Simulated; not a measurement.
# Hg3Nd4, a composed functional: a self-consistent calculation at fixed positions

Program: an electronic-structure code (development build), plane waves with its own PAW datasets. The cell is a crystal's, with a point defect. It was generated, and needn't be a real material.

## Input

Lengths are in Å, energies in eV and positions fractional. Keys for the starting density, mixing and convergence are left out.

```yaml
crystal:
  lattice:
    - [7.68269, 3.662192, -0.136969]
    - [-0.052514, 7.429413, -0.245983]
    - [-0.006989, -0.122991, 3.74918]
  atoms:
    - { symbol: Hg, position: [0.004751, 0.999841, 0.981517] }
    - { symbol: Hg, position: [0.998786, 0.516379, 0.114798] }
    - { symbol: Hg, position: [0.502481, 0.768039, 0.070421] }
    - { symbol: Nd, position: [0.277053, 0.061483, 0.503585] }
    - { symbol: Nd, position: [0.292576, 0.585742, 0.49101] }
    - { symbol: Nd, position: [0.724596, 0.400558, 0.49695] }
    - { symbol: Nd, position: [0.705276, 0.93372, 0.513701] }
kpoints:
  mp_grid: { grid: [3, 3, 5], shift: [0.5, 0.5, 0.0] }
magnetization:
  spin_polarized: false
scf:
  occupations: { method: fermi_dirac, width: 0.0663 }
  lower_state_search: "off"
hamiltonian:
  pseudopotentials: { kind: paw }
  xc: { exchange: { pbe: 0.52, rpbe: 0.48 }, correlation: lda }
basis:
  ecutwfc: 420
```

## Result

- Free energy: -71356.8483 eV per cell, -10193.8355 eV per atom (its zero depends on the PAW datasets)
- Energy extrapolated to zero smearing: -71356.3821 eV per cell
- Valence electrons: 116
- k-points at the start of the run: 23
- Spin: not polarised

Electrons near each atom are the smooth valence density's integral over a sphere (radii in Å: Hg 1.40, Nd 1.40). The spheres may overlap, only waves up to 11 Å⁻¹ are summed, and the values aren't ionic charges.

| Atom | Electrons |
|---|---|
| Hg 1 | 18.69 |
| Hg 2 | 18.65 |
| Hg 3 | 18.92 |
| Nd 4 | 11.67 |
| Nd 5 | 11.58 |
| Nd 6 | 11.59 |
| Nd 7 | 11.59 |

Long-wave Fourier components of the smooth valence density, as its integral over the cell times exp(-iG·r), in electrons:

| h k l | d, Å | Re | Im |
|---|---|---|---|
| 1 0 0 | 7.708 | 7.85 | -0.15 |
| 0 1 0 | 6.721 | 4.17 | 19.3 |
| 1 1 0 | 6.647 | 0.77 | -17.8 |
| 1 -1 0 | 4.252 | -4.87 | 14.1 |
| 2 1 0 | 4.197 | 0.02 | 13.7 |
| 2 0 0 | 3.854 | 14.2 | -1.17 |
| 0 0 1 | 3.743 | 5.74 | -14.1 |
| 1 2 0 | 3.708 | 13.0 | -8.55 |
| 1 0 -1 | 3.373 | 18.6 | 1.54 |
| 1 0 1 | 3.361 | 17.5 | -1.77 |
| 0 2 0 | 3.360 | 30.1 | 1.14 |
| 0 1 -1 | 3.353 | -3.17 | 2.42 |
| 1 1 -1 | 3.350 | 4.90 | -21.3 |
| 2 2 0 | 3.324 | 9.54 | -0.56 |

This state isn't known to be the ground state.
